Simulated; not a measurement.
# Na2Cl2, PBE: a self-consistent calculation at fixed positions

Program: an electronic-structure code (development build), plane waves with its own PAW datasets. The cell is a slab in vacuum. It was generated, and needn't be a real material.

## Input

Lengths are in Å, energies in eV and positions fractional. Keys for the starting density, mixing and convergence are left out.

```yaml
crystal:
  lattice:
    - [4.013977, 0.0, 0.0]
    - [0.021211, -4.187749, 0.0]
    - [0.0, 0.0, 14.862892]
  atoms:
    - { symbol: Na, position: [0.245939, 0.761683, 0.102766] }
    - { symbol: Na, position: [0.720579, 0.298494, 0.288444] }
    - { symbol: Cl, position: [0.721359, 0.243028, 0.106834] }
    - { symbol: Cl, position: [0.245487, 0.71493, 0.294431] }
kpoints:
  mp_grid: { grid: [5, 4, 1], shift: [0.0, 0.0, 0.0] }
magnetization:
  spin_polarized: false
scf:
  occupations: { method: fermi_dirac }
  lower_state_search: "off"
hamiltonian:
  pseudopotentials: { kind: paw }
  xc: pbe
basis:
  ecutwfc: 420
```

## Result

- Free energy: -5138.6677 eV per cell, -1284.6669 eV per atom (its zero depends on the PAW datasets)
- Energy extrapolated to zero smearing: -5138.6677 eV per cell
- Valence electrons: 32
- k-points at the start of the run: 11
- Spin: not polarised

Electrons near each atom are the smooth valence density's integral over a sphere (radii in Å: Na 1.40, Cl 1.28). The spheres may overlap, only waves up to 11 Å⁻¹ are summed, and the values aren't ionic charges.

| Atom | Electrons |
|---|---|
| Na 1 | 8.18 |
| Na 2 | 8.25 |
| Cl 3 | 6.22 |
| Cl 4 | 6.23 |

Long-wave Fourier components of the smooth valence density, as its integral over the cell times exp(-iG·r), in electrons:

| h k l | d, Å | Re | Im |
|---|---|---|---|
| 0 0 1 | 14.863 | 8.39 | -24.7 |
| 0 0 2 | 7.431 | -9.10 | -7.00 |
| 0 0 3 | 4.954 | 4.06 | -2.70 |
| 0 1 0 | 4.188 | -2.59 | 0.20 |
| 0 1 1 | 4.031 | 0.64 | 4.97 |
| 0 1 -1 | 4.031 | 2.23 | -0.51 |
| 1 0 0 | 4.014 | -1.92 | -0.20 |
| 1 0 1 | 3.875 | 0.61 | -0.83 |
| 1 0 -1 | 3.875 | -1.11 | -4.02 |
| 0 0 4 | 3.716 | -4.09 | -15.8 |
| 0 1 2 | 3.648 | 6.17 | 0.95 |
| 0 1 -2 | 3.648 | -0.28 | 5.41 |
| 1 0 2 | 3.532 | -2.56 | -3.32 |
| 1 0 -2 | 3.532 | 4.40 | -3.44 |

This state isn't known to be the ground state.
